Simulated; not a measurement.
# HfAg2Sn2, r2SCAN: a self-consistent calculation at fixed positions

Program: an electronic-structure code (development build), plane waves with its own PAW datasets. The cell is a known structure type with other elements put in, at an estimated volume. It was generated, and needn't be a real material.

## Input

Lengths are in Å, energies in eV and positions fractional. Keys for the starting density, mixing and convergence are left out.

```yaml
crystal:
  lattice:
    - [0.0, 4.582817, 0.0]
    - [4.582817, 0.0, 0.0]
    - [2.291408, 2.291408, -5.406961]
  atoms:
    - { symbol: Hf, position: [0.0, 0.0, 0.0] }
    - { symbol: Ag, position: [0.75, 0.25, 0.5] }
    - { symbol: Ag, position: [0.25, 0.75, 0.5] }
    - { symbol: Sn, position: [0.376, 0.376, 0.248] }
    - { symbol: Sn, position: [0.624, 0.624, 0.752] }
kpoints:
  mp_grid: { grid: [4, 4, 4], shift: [0.0, 0.0, 0.5] }
magnetization:
  spin_polarized: false
scf:
  occupations: { method: methfessel_paxton, width: 0.2475 }
  lower_state_search: "off"
hamiltonian:
  pseudopotentials: { kind: paw }
  xc: r2scan
basis:
  ecutwfc: 500
```

## Result

- Free energy: -43016.0855 eV per cell, -8603.2171 eV per atom (its zero depends on the PAW datasets)
- Energy extrapolated to zero smearing: -43016.0859 eV per cell
- Valence electrons: 92
- k-points at the start of the run: 11
- Spin: not polarised

Electrons near each atom are the smooth valence density's integral over a sphere (radii in Å: Hf 1.40, Ag 1.40, Sn 1.40). The spheres may overlap, only waves up to 11 Å⁻¹ are summed, and the values aren't ionic charges.

| Atom | Electrons |
|---|---|
| Hf 1 | 23.52 |
| Ag 2 | 18.24 |
| Ag 3 | 18.24 |
| Sn 4 | 12.44 |
| Sn 5 | 12.44 |

Long-wave Fourier components of the smooth valence density, as its integral over the cell times exp(-iG·r), in electrons:

| h k l | d, Å | Re | Im |
|---|---|---|---|
| 0 0 1 | 5.407 | -10.4 | 0.00 |
| 0 1 0 | 4.220 | 5.85 | 0.00 |
| 0 1 1 | 4.220 | 5.85 | 0.00 |
| 1 0 0 | 4.220 | 5.85 | 0.00 |
| 1 0 1 | 4.220 | 5.85 | 0.00 |
| 1 -1 0 | 3.240 | 8.75 | 0.00 |
| 1 1 1 | 3.240 | 8.75 | 0.00 |
| 0 1 2 | 2.833 | 27.3 | 0.00 |
| 0 1 -1 | 2.833 | 27.3 | 0.00 |
| 1 0 2 | 2.833 | 27.3 | 0.00 |
| 1 0 -1 | 2.833 | 27.3 | 0.00 |
| 1 -1 1 | 2.780 | 40.3 | 0.00 |
| 1 -1 -1 | 2.780 | 40.3 | 0.00 |
| 1 1 0 | 2.780 | 40.3 | 0.00 |

This state isn't known to be the ground state.
